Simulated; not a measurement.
# Ni6Mn2, r2SCAN +U: a self-consistent calculation at fixed positions

Program: an electronic-structure code (development build), plane waves with its own PAW datasets. The cell is a known structure type with other elements put in, at an estimated volume. It was generated, and needn't be a real material.

## Input

Lengths are in Å, energies in eV and positions fractional. Keys for the starting density, mixing and convergence are left out.

```yaml
crystal:
  lattice:
    - [4.95954067, 0.0, 0.0]
    - [0.0, 4.14078614, 0.0]
    - [0.0, 0.0, 4.35624765]
  atoms:
    - { symbol: Ni, position: [0.25, 0.0, 0.157] }
    - { symbol: Ni, position: [0.75, 0.0, 0.157] }
    - { symbol: Ni, position: [0.75, 0.5, 0.843] }
    - { symbol: Ni, position: [0.25, 0.5, 0.843] }
    - { symbol: Ni, position: [0.0, 0.5, 0.343] }
    - { symbol: Ni, position: [0.5, 0.0, 0.657] }
    - { symbol: Mn, position: [0.0, 0.0, 0.657] }
    - { symbol: Mn, position: [0.5, 0.5, 0.343] }
kpoints:
  mp_grid: { grid: [4, 4, 4], shift: [0.5, 0.5, 0.0] }
magnetization:
  spin_polarized: false
scf:
  occupations: { method: fermi_dirac, width: 0.0503 }
  lower_state_search: "off"
hamiltonian:
  pseudopotentials: { kind: paw }
  xc: r2scan
  hubbard:
    projectors: all-electron-ortho-atomic
    sites:
      - { species: Mn, l: d, u_eff: 1.45 }
      - { species: Ni, l: d, u_eff: 4.66 }
basis:
  ecutwfc: 500
```

## Result

- Free energy: -42860.2500 eV per cell, -5357.5313 eV per atom (its zero depends on the PAW datasets)
- Energy extrapolated to zero smearing: -42860.2015 eV per cell
- Valence electrons: 138
- k-points at the start of the run: 12
- Spin: not polarised

Electrons near each atom are the smooth valence density's integral over a sphere (radii in Å: Ni 1.38, Mn 1.40). The spheres may overlap, only waves up to 11 Å⁻¹ are summed, and the values aren't ionic charges.

| Atom | Electrons |
|---|---|
| Ni 1 | 18.04 |
| Ni 2 | 18.04 |
| Ni 3 | 18.04 |
| Ni 4 | 18.04 |
| Ni 5 | 18.08 |
| Ni 6 | 18.08 |
| Mn 7 | 14.76 |
| Mn 8 | 14.76 |

Eigenvalues of the Hubbard occupation matrices (for one spin):

- Ni 1 3d: 0.86 0.89 0.90 0.90 0.94
- Ni 2 3d: 0.86 0.89 0.90 0.90 0.94
- Ni 3 3d: 0.86 0.89 0.90 0.90 0.94
- Ni 4 3d: 0.86 0.89 0.90 0.90 0.94
- Ni 5 3d: 0.85 0.88 0.90 0.93 0.93
- Ni 6 3d: 0.85 0.88 0.90 0.93 0.93
- Mn 7 3d: 0.48 0.49 0.52 0.67 0.75
- Mn 8 3d: 0.48 0.49 0.52 0.67 0.75

Long-wave Fourier components of the smooth valence density, as the integral over the cell of the density times exp(-iG·r), in electrons:

| h k l | d, Å | Re | Im |
|---|---|---|---|
| 0 0 1 | 4.356 | 3.60 | 0.00 |
| 1 0 1 | 3.273 | 0.00 | -5.57 |
| 1 0 -1 | 3.273 | 0.00 | 5.57 |
| 1 1 0 | 3.179 | -6.69 | 0.00 |
| 1 -1 0 | 3.179 | -6.69 | 0.00 |
| 0 1 1 | 3.001 | 0.00 | -5.59 |
| 0 1 -1 | 3.001 | 0.00 | 5.59 |
| 1 1 1 | 2.568 | 3.65 | 0.00 |
| 1 1 -1 | 2.568 | 3.65 | 0.00 |
| 1 -1 1 | 2.568 | 3.65 | 0.00 |
| 1 -1 -1 | 2.568 | 3.65 | 0.00 |
| 2 0 0 | 2.480 | -6.60 | 0.00 |
| 0 0 2 | 2.178 | -32.8 | 0.00 |
| 2 0 1 | 2.155 | -45.8 | 0.00 |

A later search on this cell and these settings reached a state 5.6 meV per atom lower, so the state above isn't the ground state. Spin polarisation was switched off, and a magnetic state may lie much lower.
